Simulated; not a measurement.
# Ni10Tb2, r2SCAN: a self-consistent calculation at fixed positions

Program: an electronic-structure code (development build), plane waves with its own PAW datasets. The cell is a slab in vacuum. It was generated, and needn't be a real material.

## Input

Lengths are in Å, energies in eV and positions fractional. Keys for the starting density, mixing and convergence are left out.

```yaml
crystal:
  lattice:
    - [4.918175, 0.0, 0.0]
    - [-2.410842, -4.278353, 0.0]
    - [0.0, 0.0, 15.038093]
  atoms:
    - { symbol: Ni, position: [0.96544, 0.492172, 0.190428] }
    - { symbol: Ni, position: [0.020295, 0.493468, 0.45657] }
    - { symbol: Ni, position: [0.460628, 0.498306, 0.196762] }
    - { symbol: Ni, position: [0.479515, 0.51148, 0.454004] }
    - { symbol: Ni, position: [0.487747, 0.977372, 0.193529] }
    - { symbol: Ni, position: [0.485586, 0.99908, 0.456601] }
    - { symbol: Ni, position: [0.683324, 0.334131, 0.059805] }
    - { symbol: Ni, position: [0.654859, 0.326361, 0.331773] }
    - { symbol: Ni, position: [0.34899, 0.694722, 0.050437] }
    - { symbol: Ni, position: [0.31458, 0.661055, 0.334353] }
    - { symbol: Tb, position: [0.019594, 0.995879, 0.066243] }
    - { symbol: Tb, position: [0.99553, 0.004802, 0.331014] }
kpoints:
  mp_grid: { grid: [4, 4, 1], shift: [0.5, 0.0, 0.0] }
magnetization:
  spin_polarized: false
scf:
  occupations: { method: fermi_dirac }
  lower_state_search: standard
hamiltonian:
  pseudopotentials: { kind: paw }
  xc: r2scan
basis:
  ecutwfc: 500
```

## Result

- Free energy: -78351.7324 eV per cell, -6529.3110 eV per atom (its zero depends on the PAW datasets)
- Energy extrapolated to zero smearing: -78351.4000 eV per cell
- Valence electrons: 218
- k-points at the start of the run: 8
- Spin: not polarised

Electrons near each atom are the smooth valence density's integral over a sphere (radii in Å: Ni 1.38, Tb 1.40). The spheres may overlap, only waves up to 11 Å⁻¹ are summed, and the values aren't ionic charges.

| Atom | Electrons |
|---|---|
| Ni 1 | 17.80 |
| Ni 2 | 17.72 |
| Ni 3 | 17.78 |
| Ni 4 | 17.76 |
| Ni 5 | 17.81 |
| Ni 6 | 17.65 |
| Ni 7 | 17.54 |
| Ni 8 | 17.81 |
| Ni 9 | 17.46 |
| Ni 10 | 17.99 |
| Tb 11 | 16.80 |
| Tb 12 | 16.78 |

Long-wave Fourier components of the smooth valence density, as its integral over the cell times exp(-iG·r), in electrons:

| h k l | d, Å | Re | Im |
|---|---|---|---|
| 0 0 1 | 15.038 | -9.18 | -131 |
| 0 0 2 | 7.519 | 16.2 | 3.32 |
| 0 0 3 | 5.013 | -5.91 | -54.0 |
| 1 0 0 | 4.285 | -32.6 | -8.28 |
| 0 1 0 | 4.278 | -31.0 | 2.38 |
| 1 -1 0 | 4.243 | -36.9 | 4.43 |
| 1 0 1 | 4.121 | 5.43 | 23.8 |
| 1 0 -1 | 4.121 | 12.0 | -13.7 |
| 0 1 1 | 4.115 | 10.7 | 20.5 |
| 0 1 -1 | 4.115 | 10.5 | -16.7 |
| 1 -1 1 | 4.084 | 7.52 | 15.1 |
| 1 -1 -1 | 4.084 | 4.50 | -25.5 |
| 0 0 4 | 3.760 | 9.62 | 3.67 |
| 1 0 2 | 3.723 | 1.09 | -4.68 |

This state isn't known to be the ground state.
